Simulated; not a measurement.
# Al4Cl2, a composed functional: a self-consistent calculation at fixed positions

Program: an electronic-structure code (development build), plane waves with its own PAW datasets. The cell is a known structure type with other elements put in, then strained and with its atoms displaced. It was generated, and needn't be a real material.

## Input

Lengths are in Å, energies in eV and positions fractional. Keys for the starting density, mixing and convergence are left out.

```yaml
crystal:
  lattice:
    - [-0.082918, 3.96333, 3.922101]
    - [3.97091, -0.09746, 3.936642]
    - [3.858812, 3.865773, 0.014638]
  atoms:
    - { symbol: Al, position: [0.637242, 0.596628, 0.64287] }
    - { symbol: Al, position: [0.135847, 0.624671, 0.610025] }
    - { symbol: Al, position: [0.639122, 0.6132, 0.096817] }
    - { symbol: Al, position: [0.619418, 0.107228, 0.642921] }
    - { symbol: Cl, position: [0.993988, 0.027115, 0.00642] }
    - { symbol: Cl, position: [0.219624, 0.256232, 0.245647] }
kpoints:
  mp_grid: { grid: [2, 2, 2], shift: [0, 0, 0] }
magnetization:
  spin_polarized: false
scf:
  occupations: { method: fermi_dirac }
hamiltonian:
  pseudopotentials: { kind: paw }
  xc:
    exchange: pbe
    correlation: pbe
    exx: { coeff: 0.342, omega: 0.177 }
basis:
  ecutwfc: 420
```

## Result

The hybrid ran on the mesh above. Its free energy and density were then corrected to a 4×4×4 mesh, by adding the change that a PBE run showed between the two meshes.

- Free energy: -4311.4878 eV per cell, -718.5813 eV per atom (its zero depends on the PAW datasets)
- Valence electrons: 26
- k-points at the start of the run: 8
- Spin: not polarised

Electrons near each atom are the smooth valence density's integral over a sphere (radii in Å: Al 1.40, Cl 1.28). The spheres may overlap, only waves up to 11 Å⁻¹ are summed, and the values aren't ionic charges.

| Atom | Electrons |
|---|---|
| Al 1 | 1.93 |
| Al 2 | 1.83 |
| Al 3 | 1.94 |
| Al 4 | 1.86 |
| Cl 5 | 6.16 |
| Cl 6 | 6.17 |

Long-wave Fourier components of the smooth valence density, as its integral over the cell times exp(-iG·r), in electrons:

| h k l | d, Å | Re | Im |
|---|---|---|---|
| 0 1 0 | 4.643 | 2.86 | -4.24 |
| 1 0 0 | 4.620 | 4.27 | -2.86 |
| 1 1 1 | 4.494 | 2.55 | 2.06 |
| 0 0 1 | 4.471 | 3.75 | -3.10 |
| 1 0 1 | 3.960 | -0.38 | -1.03 |
| 0 1 1 | 3.953 | -0.26 | -0.95 |
| 1 1 0 | 3.922 | -0.04 | -1.38 |
| 1 -1 0 | 2.869 | 6.68 | 1.38 |
| 1 2 1 | 2.794 | 6.35 | -0.57 |
| 2 1 1 | 2.787 | 6.30 | 0.82 |
| 0 1 -1 | 2.786 | 6.50 | -0.51 |
| 1 0 -1 | 2.774 | 6.49 | 0.94 |
| 1 1 2 | 2.731 | 6.22 | -0.08 |
| 0 2 1 | 2.420 | 2.33 | 1.48 |

This state isn't known to be the ground state.
